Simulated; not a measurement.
# Sb2Pb2Na2, PBE0: a self-consistent calculation at fixed positions

Program: an electronic-structure code (development build), plane waves with its own PAW datasets. The cell is a known structure type with other elements put in, at an estimated volume. It was generated, and needn't be a real material.

## Input

Lengths are in Å, energies in eV and positions fractional. Keys for the starting density, mixing and convergence are left out.

```yaml
crystal:
  lattice:
    - [4.623026, 0.0, 0.0]
    - [-2.311513, 4.003659, 0.0]
    - [0.0, 0.0, 10.397346]
  atoms:
    - { symbol: Sb, position: [0.3333, 0.6667, 0.25] }
    - { symbol: Sb, position: [0.6666, 0.3333, 0.75] }
    - { symbol: Pb, position: [0.3333, 0.6667, 0.75] }
    - { symbol: Pb, position: [0.6666, 0.3333, 0.25] }
    - { symbol: Na, position: [0.0, 0.0, 0.0] }
    - { symbol: Na, position: [0.0, 0.0, 0.5] }
kpoints:
  mp_grid: { grid: [3, 3, 1], shift: [0, 0, 0] }
magnetization:
  spin_polarized: false
scf:
  occupations: { method: fermi_dirac }
hamiltonian:
  pseudopotentials: { kind: paw }
  xc: pbe0
basis:
  ecutwfc: 420
```

## Result

The hybrid ran on the mesh above. Its free energy and density were then corrected to a 5×5×2 mesh, by adding the change that a PBE run showed between the two meshes.

- Free energy: -39761.1843 eV per cell, -6626.8641 eV per atom (its zero depends on the PAW datasets)
- Valence electrons: 76
- k-points at the start of the run: 4
- Spin: not polarised

Electrons near each atom are the smooth valence density's integral over a sphere (radii in Å: Sb 1.40, Pb 1.40, Na 1.40). The spheres may overlap, only waves up to 11 Å⁻¹ are summed, and the values aren't ionic charges.

| Atom | Electrons |
|---|---|
| Sb 1 | 13.26 |
| Sb 2 | 13.26 |
| Pb 3 | 12.28 |
| Pb 4 | 12.28 |
| Na 5 | 8.15 |
| Na 6 | 8.15 |

Long-wave Fourier components of the smooth valence density, as its integral over the cell times exp(-iG·r), in electrons:

| h k l | d, Å | Re | Im |
|---|---|---|---|
| 0 0 2 | 5.199 | -30.9 | 0.00 |
| 0 1 0 | 4.004 | -5.91 | 0.00 |
| 1 0 0 | 4.004 | -5.92 | -0.01 |
| 1 -1 0 | 4.004 | -5.92 | -0.01 |
| 0 1 1 | 3.736 | 2.26 | 0.00 |
| 0 1 -1 | 3.736 | -2.26 | 0.00 |
| 1 0 1 | 3.736 | -2.26 | 0.00 |
| 1 0 -1 | 3.736 | 2.26 | 0.00 |
| 1 -1 1 | 3.736 | 2.26 | 0.00 |
| 1 -1 -1 | 3.736 | -2.26 | 0.00 |
| 0 1 2 | 3.172 | 30.7 | 0.00 |
| 0 1 -2 | 3.172 | 30.7 | 0.00 |
| 1 0 2 | 3.172 | 30.7 | 0.01 |
| 1 0 -2 | 3.172 | 30.7 | 0.01 |

This state isn't known to be the ground state.
